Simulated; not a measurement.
# AgSm, r2SCAN: a self-consistent calculation at fixed positions

Program: an electronic-structure code (development build), plane waves with its own PAW datasets. The cell matches entry 1509544 of the Crystallography Open Database, at 1.049 times its volume per atom.

## Input

Lengths are in Å, energies in eV and positions fractional. Keys for the starting density, mixing and convergence are left out.

```yaml
crystal:
  lattice:
    - [3.731961, 0.0, 0.0]
    - [0.0, 3.731961, 0.0]
    - [0.0, 0.0, 3.731961]
  atoms:
    - { symbol: Ag, position: [0.0, 0.0, 0.0] }
    - { symbol: Sm, position: [0.5, 0.5, 0.5] }
kpoints:
  mp_grid: { grid: [5, 5, 5], shift: [0.0, 0.0, 0.0] }
magnetization:
  spin_polarized: false
scf:
  occupations: { method: fermi_dirac }
  lower_state_search: "off"
hamiltonian:
  pseudopotentials: { kind: paw }
  xc: r2scan
basis:
  ecutwfc: 500
```

## Result

- Free energy: -15857.0838 eV per cell, -7928.5419 eV per atom (its zero depends on the PAW datasets)
- Energy extrapolated to zero smearing: -15856.8633 eV per cell
- Valence electrons: 35
- k-points at the start of the run: 10
- Spin: not polarised

Electrons near each atom are the smooth valence density's integral over a sphere (radii in Å: Ag 1.40, Sm 1.40). The spheres may overlap, only waves up to 11 Å⁻¹ are summed, and the values aren't ionic charges.

| Atom | Electrons |
|---|---|
| Ag 1 | 18.12 |
| Sm 2 | 13.66 |

Long-wave Fourier components of the smooth valence density, as its integral over the cell times exp(-iG·r), in electrons:

| h k l | d, Å | Re | Im |
|---|---|---|---|
| 0 0 1 | 3.732 | 4.13 | 0.00 |
| 0 1 0 | 3.732 | 4.13 | 0.00 |
| 1 0 0 | 3.732 | 4.13 | 0.00 |
| 0 1 1 | 2.639 | 19.0 | 0.00 |
| 0 1 -1 | 2.639 | 19.0 | 0.00 |
| 1 0 1 | 2.639 | 19.0 | 0.00 |
| 1 0 -1 | 2.639 | 19.0 | 0.00 |
| 1 1 0 | 2.639 | 19.0 | 0.00 |
| 1 -1 0 | 2.639 | 19.0 | 0.00 |
| 1 1 1 | 2.155 | 3.22 | 0.00 |
| 1 1 -1 | 2.155 | 3.22 | 0.00 |
| 1 -1 1 | 2.155 | 3.22 | 0.00 |
| 1 -1 -1 | 2.155 | 3.22 | 0.00 |
| 0 0 2 | 1.866 | 12.0 | 0.00 |

A later search on this cell and these settings reached a state 278 meV per atom lower, so the state above isn't the ground state.
